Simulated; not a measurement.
# Ir, PBE: a self-consistent calculation at fixed positions

Program: an electronic-structure code (development build), plane waves with its own PAW datasets. The system is an isolated atom, molecule or cluster in a periodic box.

## Input

Lengths are in Å, energies in eV and positions fractional. Keys for the starting density, mixing and convergence are left out.

```yaml
crystal:
  lattice:
    - [8.495632, 0.0, 0.0]
    - [0.0, 7.892453, 0.0]
    - [0.0, 0.0, 8.460384]
  atoms:
    - { symbol: Ir, position: [0.177659, 0.479179, 0.594191] }
kpoints:
  mp_grid: { grid: [1, 1, 1], shift: [0.0, 0.0, 0.0] }
magnetization:
  spin_polarized: false
scf:
  occupations: { method: fermi_dirac }
  lower_state_search: "off"
hamiltonian:
  pseudopotentials: { kind: paw }
  xc: pbe
basis:
  ecutwfc: 420
```

## Result

- Free energy: -11927.1027 eV per cell, -11927.1027 eV per atom (its zero depends on the PAW datasets)
- Energy extrapolated to zero smearing: -11926.7707 eV per cell
- Valence electrons: 17
- k-points at the start of the run: 1
- Spin: not polarised

Electrons near each atom are the smooth valence density's integral over a sphere (radii in Å: Ir 1.40). The spheres may overlap, only waves up to 11 Å⁻¹ are summed, and the values aren't ionic charges.

| Atom | Electrons |
|---|---|
| Ir 1 | 15.28 |

Long-wave Fourier components of the smooth valence density, as its integral over the cell times exp(-iG·r), in electrons:

| h k l | d, Å | Re | Im |
|---|---|---|---|
| 1 0 0 | 8.496 | 6.91 | -14.1 |
| 0 0 1 | 8.460 | -13.0 | 8.77 |
| 0 1 0 | 7.893 | -15.4 | -2.03 |
| 1 0 1 | 5.995 | 2.00 | 14.5 |
| 1 0 -1 | 5.995 | -12.6 | 7.31 |
| 1 1 0 | 5.782 | -7.98 | 12.0 |
| 1 -1 0 | 5.782 | -4.60 | 13.7 |
| 0 1 1 | 5.771 | 12.9 | -6.42 |
| 0 1 -1 | 5.771 | 10.8 | 9.55 |
| 1 1 1 | 4.774 | -0.09 | -13.5 |
| 1 1 -1 | 4.774 | 12.4 | -5.17 |
| 1 -1 1 | 4.774 | -3.57 | -13.0 |
| 1 -1 -1 | 4.774 | 10.7 | -8.21 |
| 2 0 0 | 4.248 | -7.83 | -10.1 |

This state isn't known to be the ground state.
